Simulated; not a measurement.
# Pd2Si2Bi, a composed functional: a self-consistent calculation at fixed positions

Program: an electronic-structure code (development build), plane waves with its own PAW datasets. The cell is a crystal's, with a point defect. It was generated, and needn't be a real material.

## Input

Lengths are in Å, energies in eV and positions fractional. Keys for the starting density, mixing and convergence are left out.

```yaml
crystal:
  lattice:
    - [0.044338, 4.377832, 0.123991]
    - [4.043431, 0.044338, 0.045433]
    - [1.989157, 2.061729, -5.156254]
  atoms:
    - { symbol: Pd, position: [0.756357, 0.244052, 0.497681] }
    - { symbol: Pd, position: [0.252956, 0.748363, 0.504157] }
    - { symbol: Si, position: [0.393132, 0.379747, 0.233226] }
    - { symbol: Si, position: [0.622932, 0.607637, 0.772034] }
    - { symbol: Bi, position: [0.001643, 0.991454, 0.993506] }
kpoints:
  mp_grid: { grid: [5, 5, 4], shift: [0.0, 0.5, 0.5] }
magnetization:
  spin_polarized: false
scf:
  occupations: { method: fermi_dirac }
  lower_state_search: "off"
hamiltonian:
  pseudopotentials: { kind: paw }
  xc:
    exchange: { pbe: { weight: 1.0, kappa: 0.919, mu: 0.1885 } }
    correlation: lyp
basis:
  ecutwfc: 420
```

## Result

- Free energy: -27489.8855 eV per cell, -5497.9771 eV per atom (its zero depends on the PAW datasets)
- Energy extrapolated to zero smearing: -27489.8429 eV per cell
- Valence electrons: 59
- k-points at the start of the run: 50
- Spin: not polarised

Electrons near each atom are the smooth valence density's integral over a sphere (radii in Å: Pd 1.40, Si 1.40, Bi 1.40). The spheres may overlap, only waves up to 11 Å⁻¹ are summed, and the values aren't ionic charges.

| Atom | Electrons |
|---|---|
| Pd 1 | 17.40 |
| Pd 2 | 17.40 |
| Si 3 | 3.45 |
| Si 4 | 3.44 |
| Bi 5 | 12.72 |

Long-wave Fourier components of the smooth valence density, as its integral over the cell times exp(-iG·r), in electrons:

| h k l | d, Å | Re | Im |
|---|---|---|---|
| 0 0 1 | 5.234 | -18.5 | 0.64 |
| 1 0 0 | 4.118 | 7.53 | 0.04 |
| 1 0 1 | 3.955 | 7.42 | 0.48 |
| 0 1 0 | 3.797 | 7.36 | 0.42 |
| 0 1 1 | 3.745 | 6.06 | 0.83 |
| 1 1 1 | 2.998 | -13.4 | 0.86 |
| 1 -1 0 | 2.938 | -13.2 | 0.54 |
| 1 0 -1 | 2.805 | 7.57 | -0.39 |
| 0 1 -1 | 2.669 | 7.73 | 0.14 |
| 1 1 0 | 2.665 | 28.0 | 0.18 |
| 1 0 2 | 2.655 | 6.94 | 0.44 |
| 0 0 2 | 2.617 | 26.1 | 0.36 |
| 0 1 2 | 2.615 | 8.41 | 0.92 |
| 1 -1 -1 | 2.588 | 27.1 | -1.66 |

This state isn't known to be the ground state.
